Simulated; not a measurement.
# NC3BH8, r2SCAN: a self-consistent calculation at fixed positions

Program: an electronic-structure code (development build), plane waves with its own PAW datasets. The system is an isolated atom, molecule or cluster in a periodic box.

## Input

Lengths are in Å, energies in eV and positions fractional. Keys for the starting density, mixing and convergence are left out.

```yaml
crystal:
  lattice:
    - [14.072087, 0.0, 0.0]
    - [0.0, 13.284681, 0.0]
    - [0.0, 0.0, 14.419244]
  atoms:
    - { symbol: "N", position: [0.642375826, 0.469044601, 0.473067742] }
    - { symbol: C, position: [0.578053213, 0.506138873, 0.424761581] }
    - { symbol: B, position: [0.48797711, 0.561619681, 0.469587801] }
    - { symbol: C, position: [0.457914267, 0.534935593, 0.575940053] }
    - { symbol: C, position: [0.426425842, 0.426508619, 0.579801903] }
    - { symbol: H, position: [0.638289228, 0.471072651, 0.543325971] }
    - { symbol: H, position: [0.58134806, 0.500553854, 0.349014036] }
    - { symbol: H, position: [0.445562387, 0.621178816, 0.430748765] }
    - { symbol: H, position: [0.517995199, 0.544695074, 0.620883274] }
    - { symbol: H, position: [0.403990667, 0.582332616, 0.598087083] }
    - { symbol: H, position: [0.475128401, 0.378821184, 0.54266382] }
    - { symbol: H, position: [0.357624174, 0.418965012, 0.549567933] }
    - { symbol: H, position: [0.420697623, 0.402799013, 0.650985964] }
kpoints:
  mp_grid: { grid: [1, 1, 1], shift: [0.0, 0.0, 0.0] }
magnetization:
  spin_polarized: false
scf:
  occupations: { method: fermi_dirac }
  lower_state_search: "off"
hamiltonian:
  pseudopotentials: { kind: paw }
  xc: r2scan
basis:
  ecutwfc: 500
```

## Result

- Free energy: -1423.5427 eV per cell, -109.5033 eV per atom (its zero depends on the PAW datasets)
- Energy extrapolated to zero smearing: -1423.5427 eV per cell
- Valence electrons: 28
- k-points at the start of the run: 1
- Spin: not polarised

Electrons near each atom are the smooth valence density's integral over a sphere (radii in Å: N 1.02, C 1.06, B 1.15, H 0.66). The spheres may overlap, only waves up to 11 Å⁻¹ are summed, and the values aren't ionic charges.

| Atom | Electrons |
|---|---|
| N 1 | 5.44 |
| C 2 | 4.83 |
| B 3 | 3.37 |
| C 4 | 4.69 |
| C 5 | 4.72 |
| H 6 | 0.97 |
| H 7 | 0.88 |
| H 8 | 0.85 |
| H 9 | 0.90 |
| H 10 | 0.96 |
| H 11 | 0.90 |
| H 12 | 0.92 |
| H 13 | 0.90 |

Long-wave Fourier components of the smooth valence density, as its integral over the cell times exp(-iG·r), in electrons:

| h k l | d, Å | Re | Im |
|---|---|---|---|
| 0 0 1 | 14.419 | -24.5 | 2.10 |
| 1 0 0 | 14.072 | -23.2 | 1.83 |
| 0 1 0 | 13.285 | -25.4 | -1.09 |
| 1 0 1 | 10.071 | 23.8 | -4.10 |
| 1 0 -1 | 10.071 | 16.4 | 0.11 |
| 0 1 1 | 9.770 | 23.4 | -0.72 |
| 0 1 -1 | 9.770 | 21.0 | 2.60 |
| 1 1 0 | 9.660 | 21.1 | -1.91 |
| 1 -1 0 | 9.660 | 20.8 | -2.68 |
| 1 1 1 | 8.025 | -22.9 | 3.12 |
| 1 1 -1 | 8.025 | -14.0 | 1.02 |
| 1 -1 1 | 8.025 | -20.3 | 5.04 |
| 1 -1 -1 | 8.025 | -15.6 | 0.27 |
| 0 0 2 | 7.210 | 15.8 | -3.05 |

This state isn't known to be the ground state.
